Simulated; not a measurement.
# Zn4S4GaAs, r2SCAN: a self-consistent calculation at fixed positions

Program: an electronic-structure code (development build), plane waves with its own PAW datasets. The cell is a stack of two films. It was generated, and needn't be a real material.

## Input

Lengths are in Å, energies in eV and positions fractional. Keys for the starting density, mixing and convergence are left out.

```yaml
crystal:
  lattice:
    - [3.830899, -5.7e-05, 0.001061]
    - [1.915401, 3.317109, 0.000668]
    - [0.004281, 0.00064, 15.458578]
  atoms:
    - { symbol: Zn, position: [0.628709, 0.899587, 0.29373] }
    - { symbol: Zn, position: [0.661488, 0.827695, 0.674904] }
    - { symbol: Zn, position: [0.190952, 0.556826, 0.112559] }
    - { symbol: Zn, position: [0.391036, 0.461855, 0.490312] }
    - { symbol: S, position: [0.666407, 0.891625, 0.05412] }
    - { symbol: S, position: [0.64725, 0.824553, 0.458459] }
    - { symbol: S, position: [0.31561, 0.53157, 0.262316] }
    - { symbol: S, position: [0.279891, 0.564509, 0.620463] }
    - { symbol: Ga, position: [0.432356, 0.047962, 0.849265] }
    - { symbol: As, position: [0.745099, 0.374931, 0.87832] }
kpoints:
  mp_grid: { grid: [5, 5, 2], shift: [0.0, 0.0, 0.5] }
magnetization:
  spin_polarized: false
scf:
  occupations: { method: fermi_dirac }
  lower_state_search: "off"
hamiltonian:
  pseudopotentials: { kind: paw }
  xc: r2scan
basis:
  ecutwfc: 500
```

## Result

- Free energy: -25584.8457 eV per cell, -2558.4846 eV per atom (its zero depends on the PAW datasets)
- Energy extrapolated to zero smearing: -25584.8327 eV per cell
- Valence electrons: 100
- k-points at the start of the run: 25
- Spin: not polarised

Electrons near each atom are the smooth valence density's integral over a sphere (radii in Å: Zn 1.40, S 1.32, Ga 1.40, As 1.40). The spheres may overlap, only waves up to 11 Å⁻¹ are summed, and the values aren't ionic charges.

| Atom | Electrons |
|---|---|
| Zn 1 | 11.53 |
| Zn 2 | 11.28 |
| Zn 3 | 11.63 |
| Zn 4 | 12.01 |
| S 5 | 5.53 |
| S 6 | 5.61 |
| S 7 | 5.57 |
| S 8 | 5.66 |
| Ga 9 | 12.50 |
| As 10 | 14.39 |

Long-wave Fourier components of the smooth valence density, as its integral over the cell times exp(-iG·r), in electrons:

| h k l | d, Å | Re | Im |
|---|---|---|---|
| 0 0 1 | 15.459 | 1.94 | 6.06 |
| 0 0 2 | 7.729 | -2.61 | 7.31 |
| 0 0 3 | 5.153 | -13.8 | 8.33 |
| 0 0 4 | 3.865 | -15.6 | -7.33 |
| 1 0 0 | 3.318 | -28.7 | 6.20 |
| 1 1 0 | 3.317 | -16.4 | 14.0 |
| 0 1 0 | 3.317 | -6.12 | 10.2 |
| 1 0 1 | 3.244 | -1.02 | -3.19 |
| 1 1 1 | 3.244 | 15.0 | -7.63 |
| 1 0 -1 | 3.243 | 18.0 | 7.55 |
| 0 1 1 | 3.243 | 10.0 | -4.56 |
| 1 1 -1 | 3.243 | -15.1 | -6.09 |
| 0 1 -1 | 3.243 | -7.09 | -14.0 |
| 0 0 5 | 3.092 | -38.1 | -32.5 |

This state isn't known to be the ground state.
